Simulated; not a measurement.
# Ni2F4, PBE: a self-consistent calculation at fixed positions

Program: an electronic-structure code (development build), plane waves with its own PAW datasets. The cell is a known structure type with other elements put in, at an estimated volume. It was generated, and needn't be a real material.

## Input

Lengths are in Å, energies in eV and positions fractional. Keys for the starting density, mixing and convergence are left out.

```yaml
crystal:
  lattice:
    - [4.64653035, 0.0, 0.0]
    - [0.0, 4.64653035, 0.0]
    - [0.0, 0.0, 3.05440452]
  atoms:
    - { symbol: Ni, position: [0.0, 0.0, 0.0], spin: 2.0 }
    - { symbol: Ni, position: [0.5, 0.5, 0.5], spin: -2.0 }
    - { symbol: F, position: [0.304, 0.304, 0.0] }
    - { symbol: F, position: [0.696, 0.696, 0.0] }
    - { symbol: F, position: [0.804, 0.196, 0.5] }
    - { symbol: F, position: [0.196, 0.804, 0.5] }
kpoints:
  mp_grid: { grid: [4, 4, 6], shift: [0.5, 0.5, 0.0] }
magnetization:
  spin_polarized: true
scf:
  occupations: { method: fermi_dirac, width: 0.0329 }
hamiltonian:
  pseudopotentials: { kind: paw }
  xc: pbe
basis:
  ecutwfc: 420
```

## Result

- Free energy: -14912.0142 eV per cell, -2485.3357 eV per atom (its zero depends on the PAW datasets)
- Energy extrapolated to zero smearing: -14912.0142 eV per cell
- Valence electrons: 64
- k-points at the start of the run: 24
- Spin: collinear
- Total spin moment of the cell: about 0.0 μB

Electrons near each atom are the smooth valence density's integral over a sphere (radii in Å: Ni 1.38, F 0.96). The spheres may overlap, only waves up to 11 Å⁻¹ are summed, and the values aren't ionic charges. The spin moments are the program's own, from other spheres that don't overlap.

| Atom | Electrons | Spin moment, μB |
|---|---|---|
| Ni 1 | 17.69 | 1.59 |
| Ni 2 | 17.69 | -1.59 |
| F 3 | 6.73 | -0.04 |
| F 4 | 6.73 | -0.04 |
| F 5 | 6.73 | 0.04 |
| F 6 | 6.73 | 0.04 |

Long-wave Fourier components of the smooth valence density, as its integral over the cell times exp(-iG·r), in electrons:

| h k l | d, Å | Re | Im |
|---|---|---|---|
| 1 1 0 | 3.286 | 30.4 | 0.00 |
| 1 -1 0 | 3.286 | 30.4 | 0.00 |
| 0 1 1 | 2.552 | 18.2 | 0.00 |
| 0 1 -1 | 2.552 | 18.2 | 0.00 |
| 1 0 1 | 2.552 | 18.2 | 0.00 |
| 1 0 -1 | 2.552 | 18.2 | 0.00 |
| 0 2 0 | 2.323 | 9.16 | 0.00 |
| 2 0 0 | 2.323 | 9.16 | 0.00 |
| 1 1 1 | 2.237 | -15.8 | 0.00 |
| 1 1 -1 | 2.237 | -15.8 | 0.00 |
| 1 -1 1 | 2.237 | 15.8 | 0.00 |
| 1 -1 -1 | 2.237 | 15.8 | 0.00 |
| 1 2 0 | 2.078 | 9.82 | 0.00 |
| 1 -2 0 | 2.078 | -9.82 | 0.00 |

This state isn't known to be the ground state.
